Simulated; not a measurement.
# K2CrLi2O6, LDA: a self-consistent calculation at fixed positions

Program: an electronic-structure code (development build), plane waves with its own PAW datasets. The cell is a known structure type with other elements put in, at an estimated volume. It was generated, and needn't be a real material.

## Input

Lengths are in Å, energies in eV and positions fractional. Keys for the starting density, mixing and convergence are left out.

```yaml
crystal:
  lattice:
    - [5.29214672, 0.0, 0.0]
    - [-2.64607336, 4.58313365, 0.0]
    - [0.0, -3.05541943, 5.8668288]
  atoms:
    - { symbol: K, position: [0.80396, 0.60782, 0.41178] }
    - { symbol: K, position: [0.19604, 0.39218, 0.58822] }
    - { symbol: Cr, position: [0.0, 0.0, 0.0] }
    - { symbol: Li, position: [0.624, 0.2479, 0.8719] }
    - { symbol: Li, position: [0.376, 0.7521, 0.1281] }
    - { symbol: O, position: [0.74196, 0.01822, 0.76018] }
    - { symbol: O, position: [0.74196, 0.48392, 0.76018] }
    - { symbol: O, position: [0.27626, 0.01822, 0.76018] }
    - { symbol: O, position: [0.25804, 0.98178, 0.23982] }
    - { symbol: O, position: [0.72374, 0.98178, 0.23982] }
    - { symbol: O, position: [0.25804, 0.51608, 0.23982] }
kpoints:
  mp_grid: { grid: [4, 5, 3], shift: [0.5, 0.0, 0.0] }
magnetization:
  spin_polarized: false
scf:
  occupations: { method: methfessel_paxton, width: 0.0105 }
  lower_state_search: "off"
hamiltonian:
  pseudopotentials: { kind: paw }
  xc: lda
basis:
  ecutwfc: 420
```

## Result

- Free energy: -10042.3638 eV per cell, -912.9422 eV per atom (its zero depends on the PAW datasets)
- Energy extrapolated to zero smearing: -10042.3638 eV per cell
- Valence electrons: 74
- k-points at the start of the run: 30
- Spin: not polarised

Electrons near each atom are the smooth valence density's integral over a sphere (radii in Å: K 1.40, Cr 1.40, Li 1.40, O 0.95). The spheres may overlap, only waves up to 11 Å⁻¹ are summed, and the values aren't ionic charges.

| Atom | Electrons |
|---|---|
| K 1 | 7.90 |
| K 2 | 7.90 |
| Cr 3 | 13.08 |
| Li 4 | 6.97 |
| Li 5 | 6.97 |
| O 6 | 5.43 |
| O 7 | 5.43 |
| O 8 | 5.43 |
| O 9 | 5.43 |
| O 10 | 5.43 |
| O 11 | 5.43 |

Long-wave Fourier components of the smooth valence density, as its integral over the cell times exp(-iG·r), in electrons:

| h k l | d, Å | Re | Im |
|---|---|---|---|
| 0 0 1 | 5.867 | 5.00 | 0.00 |
| 1 -1 0 | 4.435 | 9.46 | 0.00 |
| 0 1 -1 | 4.435 | 9.46 | 0.00 |
| 1 0 0 | 4.435 | 9.47 | 0.00 |
| 0 1 0 | 4.065 | 11.3 | 0.00 |
| 1 0 -1 | 4.065 | 11.3 | 0.00 |
| 1 -1 1 | 4.065 | 11.2 | 0.00 |
| 1 -1 -1 | 3.174 | -1.66 | 0.00 |
| 0 1 -2 | 3.174 | -1.69 | 0.00 |
| 1 0 1 | 3.174 | -1.67 | 0.00 |
| 0 0 2 | 2.933 | -12.7 | 0.00 |
| 0 1 1 | 2.792 | 24.1 | 0.00 |
| 1 0 -2 | 2.792 | 24.1 | 0.00 |
| 1 -1 2 | 2.792 | 24.1 | 0.00 |

This state isn't known to be the ground state.
